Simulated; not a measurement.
# Tl2HgSnF4, BLYP: a self-consistent calculation at fixed positions

Program: an electronic-structure code (development build), plane waves with its own PAW datasets. The cell is a known structure type with other elements put in, at an estimated volume. It was generated, and needn't be a real material.

## Input

Lengths are in Å, energies in eV and positions fractional. Keys for the starting density, mixing and convergence are left out.

```yaml
crystal:
  lattice:
    - [-3.623009, 3.623009, 3.087993]
    - [3.623009, -3.623009, 3.087993]
    - [3.623009, 3.623009, -3.087993]
  atoms:
    - { symbol: Tl, position: [0.5, 0.0, 0.5] }
    - { symbol: Tl, position: [0.0, 0.5, 0.5] }
    - { symbol: Hg, position: [0.5, 0.5, 0.0] }
    - { symbol: Sn, position: [0.0, 0.0, 0.0] }
    - { symbol: F, position: [0.42321, 0.42321, 0.36514] }
    - { symbol: F, position: [0.57679, 0.94193, 0.0] }
    - { symbol: F, position: [0.05807, 0.05807, 0.63486] }
    - { symbol: F, position: [0.94193, 0.57679, 0.0] }
kpoints:
  mp_grid: { grid: [4, 4, 4], shift: [0.0, 0.0, 0.0] }
magnetization:
  spin_polarized: false
scf:
  occupations: { method: methfessel_paxton, width: 0.1058 }
  lower_state_search: "off"
hamiltonian:
  pseudopotentials: { kind: paw }
  xc: blyp
basis:
  ecutwfc: 420
```

## Result

- Free energy: -46068.7551 eV per cell, -5758.5944 eV per atom (its zero depends on the PAW datasets)
- Energy extrapolated to zero smearing: -46068.7545 eV per cell
- Valence electrons: 88
- k-points at the start of the run: 13
- Spin: not polarised

Electrons near each atom are the smooth valence density's integral over a sphere (radii in Å: Tl 1.40, Hg 1.40, Sn 1.40, F 0.96). The spheres may overlap, only waves up to 11 Å⁻¹ are summed, and the values aren't ionic charges.

| Atom | Electrons |
|---|---|
| Tl 1 | 11.14 |
| Tl 2 | 11.14 |
| Hg 3 | 18.56 |
| Sn 4 | 11.95 |
| F 5 | 6.64 |
| F 6 | 6.64 |
| F 7 | 6.64 |
| F 8 | 6.64 |

Long-wave Fourier components of the smooth valence density, as its integral over the cell times exp(-iG·r), in electrons:

| h k l | d, Å | Re | Im |
|---|---|---|---|
| 0 0 1 | 5.124 | 12.1 | 0.00 |
| 1 -1 0 | 5.124 | 12.1 | 0.00 |
| 0 1 0 | 4.700 | -5.06 | 0.00 |
| 0 1 -1 | 4.700 | -5.06 | 0.00 |
| 1 0 0 | 4.700 | -5.06 | 0.00 |
| 1 0 -1 | 4.700 | -5.06 | 0.00 |
| 1 -1 -1 | 3.623 | 24.1 | 0.00 |
| 1 -1 1 | 3.623 | 24.1 | 0.00 |
| 1 1 -1 | 3.088 | 13.0 | 0.00 |
| 0 1 1 | 2.869 | -4.58 | 14.7 |
| 0 1 -2 | 2.869 | -4.58 | 14.7 |
| 1 0 1 | 2.869 | -4.58 | 14.7 |
| 1 0 -2 | 2.869 | -4.58 | 14.7 |
| 1 -2 0 | 2.869 | -4.58 | 14.7 |

This state isn't known to be the ground state.
